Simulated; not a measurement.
# SmBi2In, PBE: a self-consistent calculation at fixed positions

Program: an electronic-structure code (development build), plane waves with its own PAW datasets. The cell is a known structure type with other elements put in, then strained and with its atoms displaced. It was generated, and needn't be a real material.

## Input

Lengths are in Å, energies in eV and positions fractional. Keys for the starting density, mixing and convergence are left out.

```yaml
crystal:
  lattice:
    - [0.340569, 3.942258, 3.949333]
    - [3.874073, 0.361622, 3.92828]
    - [4.042684, 4.089816, 0.19301]
  atoms:
    - { symbol: Sm, position: [0.457495, 0.561172, 0.492019] }
    - { symbol: Bi, position: [0.237889, 0.260994, 0.252127] }
    - { symbol: Bi, position: [0.732331, 0.783571, 0.745529] }
    - { symbol: In, position: [0.990959, 0.005564, 0.989553] }
kpoints:
  mp_grid: { grid: [4, 4, 4], shift: [0.5, 0.5, 0.0] }
magnetization:
  spin_polarized: false
scf:
  occupations: { method: fermi_dirac }
  lower_state_search: "off"
hamiltonian:
  pseudopotentials: { kind: paw }
  xc: pbe
basis:
  ecutwfc: 420
```

## Result

- Free energy: -38631.8311 eV per cell, -9657.9578 eV per atom (its zero depends on the PAW datasets)
- Energy extrapolated to zero smearing: -38631.4358 eV per cell
- Valence electrons: 59
- k-points at the start of the run: 32
- Spin: not polarised

Electrons near each atom are the smooth valence density's integral over a sphere (radii in Å: Sm 1.40, Bi 1.40, In 1.40). The spheres may overlap, only waves up to 11 Å⁻¹ are summed, and the values aren't ionic charges.

| Atom | Electrons |
|---|---|
| Sm 1 | 13.78 |
| Bi 2 | 12.95 |
| Bi 3 | 12.93 |
| In 4 | 11.41 |

Long-wave Fourier components of the smooth valence density, as its integral over the cell times exp(-iG·r), in electrons:

| h k l | d, Å | Re | Im |
|---|---|---|---|
| 1 1 1 | 4.756 | -2.65 | 1.73 |
| 0 0 1 | 4.451 | -2.25 | 0.06 |
| 1 0 0 | 4.221 | -1.66 | -2.50 |
| 0 1 0 | 4.192 | 0.64 | 3.71 |
| 1 1 0 | 3.836 | -0.17 | -0.14 |
| 1 0 1 | 3.806 | -0.61 | 2.45 |
| 0 1 1 | 3.761 | -0.51 | -0.61 |
| 1 1 2 | 2.870 | 30.5 | 0.48 |
| 2 1 1 | 2.774 | 29.2 | 3.39 |
| 1 2 1 | 2.740 | 27.9 | -5.61 |
| 0 1 -1 | 2.635 | 26.7 | -5.83 |
| 1 0 -1 | 2.634 | 27.5 | 2.73 |
| 1 -1 0 | 2.515 | 24.1 | 7.82 |
| 2 1 2 | 2.428 | -0.78 | -0.45 |

This state isn't known to be the ground state.
